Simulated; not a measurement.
# SO2Tm2, BLYP: a self-consistent calculation at fixed positions

Program: an electronic-structure code (development build), plane waves with its own PAW datasets. The cell is a known structure type with other elements put in, at an estimated volume. It was generated, and needn't be a real material.

## Input

Lengths are in Å, energies in eV and positions fractional. Keys for the starting density, mixing and convergence are left out.

```yaml
crystal:
  lattice:
    - [1.85005, 3.204379, 0.0]
    - [-1.85005, 3.204379, 0.0]
    - [0.0, 0.0, 6.588559]
  atoms:
    - { symbol: S, position: [0.0, 0.0, 0.0] }
    - { symbol: O, position: [0.3333, 0.3334, 0.62] }
    - { symbol: O, position: [0.6667, 0.6666, 0.38] }
    - { symbol: Tm, position: [0.3333, 0.3334, 0.29] }
    - { symbol: Tm, position: [0.6667, 0.6666, 0.71] }
kpoints:
  mp_grid: { grid: [6, 6, 3], shift: [0.0, 0.0, 0.0] }
magnetization:
  spin_polarized: false
scf:
  occupations: { method: methfessel_paxton, width: 0.0122 }
  lower_state_search: "off"
hamiltonian:
  pseudopotentials: { kind: paw }
  xc: blyp
basis:
  ecutwfc: 420
```

## Result

- Free energy: -27922.1544 eV per cell, -5584.4309 eV per atom (its zero depends on the PAW datasets)
- Energy extrapolated to zero smearing: -27922.1544 eV per cell
- Valence electrons: 64
- k-points at the start of the run: 34
- Spin: not polarised

Electrons near each atom are the smooth valence density's integral over a sphere (radii in Å: S 1.32, O 0.95, Tm 1.40). The spheres may overlap, only waves up to 11 Å⁻¹ are summed, and the values aren't ionic charges.

| Atom | Electrons |
|---|---|
| S 1 | 5.36 |
| O 2 | 5.77 |
| O 3 | 5.77 |
| Tm 4 | 21.08 |
| Tm 5 | 21.08 |

Long-wave Fourier components of the smooth valence density, as its integral over the cell times exp(-iG·r), in electrons:

| h k l | d, Å | Re | Im |
|---|---|---|---|
| 0 0 1 | 6.589 | -13.5 | 0.00 |
| 0 0 2 | 3.294 | -25.3 | 0.00 |
| 0 1 0 | 3.204 | -18.1 | 0.00 |
| 1 0 0 | 3.204 | -18.1 | 0.00 |
| 1 1 0 | 3.204 | -18.1 | 0.00 |
| 0 1 1 | 2.882 | -10.9 | 0.00 |
| 0 1 -1 | 2.882 | 30.1 | 0.00 |
| 1 0 1 | 2.882 | -10.9 | 0.00 |
| 1 0 -1 | 2.882 | 30.1 | 0.00 |
| 1 1 1 | 2.882 | 30.1 | 0.00 |
| 1 1 -1 | 2.882 | -10.9 | 0.00 |
| 0 1 2 | 2.297 | 17.3 | 0.00 |
| 0 1 -2 | 2.297 | 8.04 | 0.00 |
| 1 0 2 | 2.297 | 17.3 | 0.00 |

This state isn't known to be the ground state.
